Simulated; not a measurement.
# Si2Os2TbMn2As2Zn, r2SCAN: a self-consistent calculation at fixed positions

Program: an electronic-structure code (development build), plane waves with its own PAW datasets. The cell is a stack of two films. It was generated, and needn't be a real material.

## Input

Lengths are in Å, energies in eV and positions fractional. Keys for the starting density, mixing and convergence are left out.

```yaml
crystal:
  lattice:
    - [4.991304, 0.058519, -0.103794]
    - [-1.860364, -3.854356, -0.019119]
    - [-0.226687, 0.16407, 10.872554]
  atoms:
    - { symbol: Si, position: [0.52128, 0.198824, 0.233092] }
    - { symbol: Si, position: [0.932798, 0.433575, 0.120327] }
    - { symbol: Os, position: [0.31267, 0.605052, 0.26327] }
    - { symbol: Os, position: [0.118172, 0.043799, 0.05079] }
    - { symbol: Tb, position: [0.85829, 0.903619, 0.371901] }
    - { symbol: Mn, position: [0.068314, 0.745654, 0.597325] }
    - { symbol: Mn, position: [0.375898, 0.368664, 0.707459] }
    - { symbol: As, position: [0.149769, 0.781729, 0.783323] }
    - { symbol: As, position: [0.392389, 0.373905, 0.517621] }
    - { symbol: Zn, position: [0.769786, 0.050863, 0.890162] }
kpoints:
  mp_grid: { grid: [4, 5, 2], shift: [0.5, 0.0, 0.5] }
magnetization:
  spin_polarized: false
scf:
  occupations: { method: fermi_dirac }
hamiltonian:
  pseudopotentials: { kind: paw }
  xc: r2scan
basis:
  ecutwfc: 500
```

## Result

- Free energy: -54879.9370 eV per cell, -5487.9937 eV per atom (its zero depends on the PAW datasets)
- Energy extrapolated to zero smearing: -54879.7363 eV per cell
- Valence electrons: 131
- k-points at the start of the run: 20
- Spin: not polarised

Electrons near each atom are the smooth valence density's integral over a sphere (radii in Å: Si 1.40, Os 1.40, Tb 1.40, Mn 1.40, As 1.40, Zn 1.40). The spheres may overlap, only waves up to 11 Å⁻¹ are summed, and the values aren't ionic charges.

| Atom | Electrons |
|---|---|
| Si 1 | 3.86 |
| Si 2 | 3.92 |
| Os 3 | 15.14 |
| Os 4 | 14.75 |
| Tb 5 | 16.93 |
| Mn 6 | 14.67 |
| Mn 7 | 14.66 |
| As 8 | 14.43 |
| As 9 | 14.39 |
| Zn 10 | 11.09 |

Long-wave Fourier components of the smooth valence density, as its integral over the cell times exp(-iG·r), in electrons:

| h k l | d, Å | Re | Im |
|---|---|---|---|
| 0 0 1 | 10.862 | -14.4 | 6.28 |
| 0 0 2 | 5.431 | -9.65 | 0.23 |
| 1 0 0 | 4.465 | 14.7 | -28.7 |
| 1 0 -1 | 4.206 | -2.28 | 4.99 |
| 1 0 1 | 4.058 | 19.1 | 6.63 |
| 1 -1 0 | 3.888 | 26.2 | -3.70 |
| 0 1 0 | 3.831 | 6.94 | 12.5 |
| 1 -1 -1 | 3.675 | -32.8 | 13.7 |
| 0 1 -1 | 3.648 | 16.7 | -5.51 |
| 1 -1 1 | 3.645 | 5.46 | 0.49 |
| 0 0 3 | 3.621 | 7.01 | -0.91 |
| 0 1 1 | 3.579 | 21.8 | -11.1 |
| 1 0 -2 | 3.538 | 35.1 | 10.0 |
| 1 0 2 | 3.366 | -19.2 | 13.3 |

This state isn't known to be the ground state.
